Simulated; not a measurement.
# LiAl2O6Br, r2SCAN: a self-consistent calculation at fixed positions

Program: an electronic-structure code (development build), plane waves with its own PAW datasets. The cell is a known structure type with other elements put in, at an estimated volume. It was generated, and needn't be a real material.

## Input

Lengths are in Å, energies in eV and positions fractional. Keys for the starting density, mixing and convergence are left out.

```yaml
crystal:
  lattice:
    - [5.247776, 0.0, 0.0]
    - [-2.623888, 4.544711, 0.0]
    - [0.0, 0.0, 7.364016]
  atoms:
    - { symbol: Li, position: [0.0, 0.0, 0.0] }
    - { symbol: Al, position: [0.3333, 0.6667, 0.0] }
    - { symbol: Al, position: [0.6667, 0.3333, 0.0] }
    - { symbol: O, position: [0.0, 0.63615, 0.1334] }
    - { symbol: O, position: [0.36385, 0.36385, 0.1334] }
    - { symbol: O, position: [0.63615, 0.0, 0.1334] }
    - { symbol: O, position: [0.36385, 0.0, 0.8666] }
    - { symbol: O, position: [0.63615, 0.63615, 0.8666] }
    - { symbol: O, position: [0.0, 0.36385, 0.8666] }
    - { symbol: Br, position: [0.0, 0.0, 0.5] }
kpoints:
  mp_grid: { grid: [4, 4, 3], shift: [0.0, 0.0, 0.0] }
magnetization:
  spin_polarized: false
scf:
  occupations: { method: fermi_dirac }
  lower_state_search: "off"
hamiltonian:
  pseudopotentials: { kind: paw }
  xc: r2scan
total_charge: -1
basis:
  ecutwfc: 500
```

## Result

- Free energy: -7485.2024 eV per cell, -748.5202 eV per atom (its zero depends on the PAW datasets)
- Energy extrapolated to zero smearing: -7484.9635 eV per cell
- Valence electrons: 53
- k-points at the start of the run: 17
- Spin: not polarised

Electrons near each atom are the smooth valence density's integral over a sphere (radii in Å: Li 1.40, Al 1.40, O 0.95, Br 1.40). The spheres may overlap, only waves up to 11 Å⁻¹ are summed, and the values aren't ionic charges.

| Atom | Electrons |
|---|---|
| Li 1 | 3.19 |
| Al 2 | 3.43 |
| Al 3 | 3.43 |
| O 4 | 5.58 |
| O 5 | 5.58 |
| O 6 | 5.58 |
| O 7 | 5.58 |
| O 8 | 5.58 |
| O 9 | 5.58 |
| Br 10 | 5.78 |

Long-wave Fourier components of the smooth valence density, as its integral over the cell times exp(-iG·r), in electrons:

| h k l | d, Å | Re | Im |
|---|---|---|---|
| 0 0 1 | 7.364 | 24.1 | 0.00 |
| 0 1 0 | 4.545 | 2.32 | 0.00 |
| 1 0 0 | 4.545 | 2.32 | 0.00 |
| 1 -1 0 | 4.545 | 2.32 | 0.00 |
| 0 1 1 | 3.868 | -4.96 | 0.00 |
| 0 1 -1 | 3.868 | -4.96 | 0.00 |
| 1 0 1 | 3.868 | -4.96 | 0.00 |
| 1 0 -1 | 3.868 | -4.96 | 0.00 |
| 1 -1 1 | 3.868 | -4.96 | 0.00 |
| 1 -1 -1 | 3.868 | -4.96 | 0.00 |
| 0 0 2 | 3.682 | 4.40 | 0.00 |
| 0 1 2 | 2.861 | 4.39 | 0.00 |
| 0 1 -2 | 2.861 | 4.39 | 0.00 |
| 1 0 2 | 2.861 | 4.39 | 0.00 |

This state isn't known to be the ground state.
